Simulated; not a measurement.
# CsIO3, r2SCAN: a self-consistent calculation at fixed positions

Program: an electronic-structure code (development build), plane waves with its own PAW datasets. The cell is disordered. It was generated, and needn't be a real material.

## Input

Lengths are in Å, energies in eV and positions fractional. Keys for the starting density, mixing and convergence are left out.

```yaml
crystal:
  lattice:
    - [5.359609, 0.467854, -1.240295]
    - [-0.231452, 4.451285, 0.629386]
    - [-0.364397, -0.088641, 4.903518]
  atoms:
    - { symbol: Cs, position: [0.014444, 0.234238, 0.469591] }
    - { symbol: I, position: [0.516884, 0.687933, 0.795705] }
    - { symbol: O, position: [0.446573, 0.416102, 0.214756] }
    - { symbol: O, position: [0.502357, 0.942633, 0.235778] }
    - { symbol: O, position: [0.945154, 0.830307, 0.992553] }
kpoints:
  mp_grid: { grid: [4, 4, 4], shift: [0.5, 0.5, 0.0] }
magnetization:
  spin_polarized: false
scf:
  occupations: { method: fermi_dirac, width: 0.0589 }
  lower_state_search: "off"
hamiltonian:
  pseudopotentials: { kind: paw }
  xc: r2scan
basis:
  ecutwfc: 500
```

## Result

- Free energy: -14909.7972 eV per cell, -2981.9594 eV per atom (its zero depends on the PAW datasets)
- Energy extrapolated to zero smearing: -14909.7755 eV per cell
- Valence electrons: 44
- k-points at the start of the run: 32
- Spin: not polarised

Electrons near each atom are the smooth valence density's integral over a sphere (radii in Å: Cs 1.40, I 1.40, O 0.95). The spheres may overlap, only waves up to 11 Å⁻¹ are summed, and the values aren't ionic charges.

| Atom | Electrons |
|---|---|
| Cs 1 | 6.69 |
| I 2 | 14.71 |
| O 3 | 5.27 |
| O 4 | 5.24 |
| O 5 | 5.30 |

Long-wave Fourier components of the smooth valence density, as the integral over the cell of the density times exp(-iG·r), in electrons:

| h k l | d, Å | Re | Im |
|---|---|---|---|
| 1 0 0 | 5.267 | -13.1 | 1.07 |
| 0 0 1 | 4.654 | 5.38 | 1.30 |
| 0 1 0 | 4.462 | -1.38 | 10.5 |
| 1 0 -1 | 4.162 | -1.86 | 4.88 |
| 1 1 0 | 3.477 | 2.53 | -7.77 |
| 0 1 1 | 3.457 | -11.1 | 6.04 |
| 1 -1 0 | 3.336 | 9.54 | 10.7 |
| 1 -1 -1 | 3.181 | 11.9 | -8.33 |
| 1 0 1 | 3.061 | -5.38 | 0.06 |
| 0 1 -1 | 3.027 | 10.5 | 13.1 |
| 1 1 -1 | 2.922 | -8.37 | 1.02 |
| 1 1 1 | 2.667 | 10.9 | 8.12 |
| 2 0 -1 | 2.659 | 0.58 | 1.66 |
| 2 0 0 | 2.633 | 20.8 | 2.66 |

This state isn't known to be the ground state.
